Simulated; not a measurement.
# ThBi2, a composed functional: a self-consistent calculation at fixed positions

Program: an electronic-structure code (development build), plane waves with its own PAW datasets. The cell is a known structure type with other elements put in, then strained and with its atoms displaced. It was generated, and needn't be a real material.

## Input

Lengths are in Å, energies in eV and positions fractional. Keys for the starting density, mixing and convergence are left out.

```yaml
crystal:
  lattice:
    - [0.033789, 3.968396, -0.079213]
    - [3.814888, 0.033789, 0.025295]
    - [1.879565, 2.141304, -6.694859]
  atoms:
    - { symbol: Th, position: [0.029785, 0.085553, 0.941463] }
    - { symbol: Bi, position: [0.403827, 0.339832, 0.315296] }
    - { symbol: Bi, position: [0.663072, 0.660194, 0.665869] }
kpoints:
  mp_grid: { grid: [5, 5, 3], shift: [0.5, 0.0, 0.5] }
magnetization:
  spin_polarized: false
scf:
  occupations: { method: fermi_dirac }
  lower_state_search: "off"
hamiltonian:
  pseudopotentials: { kind: paw }
  xc: { exchange: r2scan, correlation: pbe }
basis:
  ecutwfc: 500
```

## Result

- Free energy: -38061.2326 eV per cell, -12687.0775 eV per atom (its zero depends on the PAW datasets)
- Energy extrapolated to zero smearing: -38061.1857 eV per cell
- Valence electrons: 42
- k-points at the start of the run: 38
- Spin: not polarised

Electrons near each atom are the smooth valence density's integral over a sphere (radii in Å: Th 1.40, Bi 1.40). The spheres may overlap, only waves up to 11 Å⁻¹ are summed, and the values aren't ionic charges.

| Atom | Electrons |
|---|---|
| Th 1 | 8.46 |
| Bi 2 | 12.75 |
| Bi 3 | 12.94 |

Long-wave Fourier components of the smooth valence density, as the integral over the cell of the density times exp(-iG·r), in electrons:

| h k l | d, Å | Re | Im |
|---|---|---|---|
| 0 0 1 | 6.663 | -3.10 | 2.66 |
| 1 0 1 | 3.844 | -1.11 | 2.03 |
| 1 0 0 | 3.759 | -7.73 | 1.82 |
| 0 1 0 | 3.680 | -5.79 | -2.71 |
| 0 1 1 | 3.654 | -4.63 | -1.55 |
| 0 0 2 | 3.332 | -6.98 | 1.89 |
| 1 0 2 | 3.021 | 19.0 | 0.56 |
| 0 1 -1 | 2.914 | 17.3 | -3.67 |
| 1 0 -1 | 2.900 | 16.9 | -5.67 |
| 0 1 2 | 2.874 | 18.2 | 2.43 |
| 1 1 1 | 2.774 | 16.7 | -3.17 |
| 1 -1 0 | 2.725 | 16.2 | -1.86 |
| 1 1 2 | 2.578 | -5.71 | 0.81 |
| 1 -1 1 | 2.557 | -5.96 | 2.83 |

This state isn't known to be the ground state.
